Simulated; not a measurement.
# CsTa3O10Ca2, PBE: a self-consistent calculation at fixed positions

Program: an electronic-structure code (development build), plane waves with its own PAW datasets. The cell matches entry 1522043 of the Crystallography Open Database, at 1.000 times its volume per atom.

## Input

Lengths are in Å, energies in eV and positions fractional. Keys for the starting density, mixing and convergence are left out.

```yaml
crystal:
  lattice:
    - [3.8659, 0.0, 0.0]
    - [0.0, 3.8659, 0.0]
    - [0.0, 0.0, 15.2538]
  atoms:
    - { symbol: Cs, position: [0.5, 0.5, 0.5] }
    - { symbol: Ta, position: [0.0, 0.0, 0.0] }
    - { symbol: Ta, position: [0.0, 0.0, 0.2788] }
    - { symbol: Ta, position: [0.0, 0.0, 0.7212] }
    - { symbol: O, position: [0.0, 0.5, 0.255] }
    - { symbol: O, position: [0.5, 0.0, 0.255] }
    - { symbol: O, position: [0.0, 0.5, 0.745] }
    - { symbol: O, position: [0.5, 0.0, 0.745] }
    - { symbol: O, position: [0.0, 0.0, 0.125] }
    - { symbol: O, position: [0.0, 0.0, 0.875] }
    - { symbol: O, position: [0.0, 0.0, 0.391] }
    - { symbol: O, position: [0.0, 0.0, 0.609] }
    - { symbol: Ca, position: [0.5, 0.5, 0.146] }
    - { symbol: Ca, position: [0.5, 0.5, 0.854] }
    - { symbol: O, position: [0.0, 0.5, 0.0] }
    - { symbol: O, position: [0.5, 0.0, 0.0] }
kpoints:
  mp_grid: { grid: [5, 5, 2], shift: [0.5, 0.5, 0.0] }
magnetization:
  spin_polarized: false
scf:
  occupations: { method: cold, width: 0.0121 }
  lower_state_search: "off"
hamiltonian:
  pseudopotentials: { kind: paw }
  xc: pbe
basis:
  ecutwfc: 420
```

## Result

- Free energy: -44796.2812 eV per cell, -2799.7676 eV per atom (its zero depends on the PAW datasets)
- Energy extrapolated to zero smearing: -44796.2812 eV per cell
- Valence electrons: 128
- k-points at the start of the run: 12
- Spin: not polarised

Electrons near each atom are the smooth valence density's integral over a sphere (radii in Å: Cs 1.40, Ta 1.40, O 0.95, Ca 1.40). The spheres may overlap, only waves up to 11 Å⁻¹ are summed, and the values aren't ionic charges.

| Atom | Electrons |
|---|---|
| Cs 1 | 6.70 |
| Ta 2 | 12.50 |
| Ta 3 | 12.48 |
| Ta 4 | 12.48 |
| O 5 | 5.84 |
| O 6 | 5.84 |
| O 7 | 5.84 |
| O 8 | 5.84 |
| O 9 | 5.77 |
| O 10 | 5.77 |
| O 11 | 5.83 |
| O 12 | 5.83 |
| Ca 13 | 8.38 |
| Ca 14 | 8.38 |
| O 15 | 5.86 |
| O 16 | 5.86 |

Long-wave Fourier components of the smooth valence density, as its integral over the cell times exp(-iG·r), in electrons:

| h k l | d, Å | Re | Im |
|---|---|---|---|
| 0 0 1 | 15.254 | 21.6 | 0.00 |
| 0 0 2 | 7.627 | -16.3 | 0.00 |
| 0 0 3 | 5.085 | 9.98 | 0.00 |
| 0 1 0 | 3.866 | 27.3 | 0.00 |
| 1 0 0 | 3.866 | 27.3 | 0.00 |
| 0 0 4 | 3.813 | 23.9 | 0.00 |
| 0 1 1 | 3.747 | 0.76 | 0.00 |
| 0 1 -1 | 3.747 | 0.76 | 0.00 |
| 1 0 1 | 3.747 | 0.76 | 0.00 |
| 1 0 -1 | 3.747 | 0.76 | 0.00 |
| 0 1 2 | 3.448 | -5.02 | 0.00 |
| 0 1 -2 | 3.448 | -5.02 | 0.00 |
| 1 0 2 | 3.448 | -5.02 | 0.00 |
| 1 0 -2 | 3.448 | -5.02 | 0.00 |

This state isn't known to be the ground state.
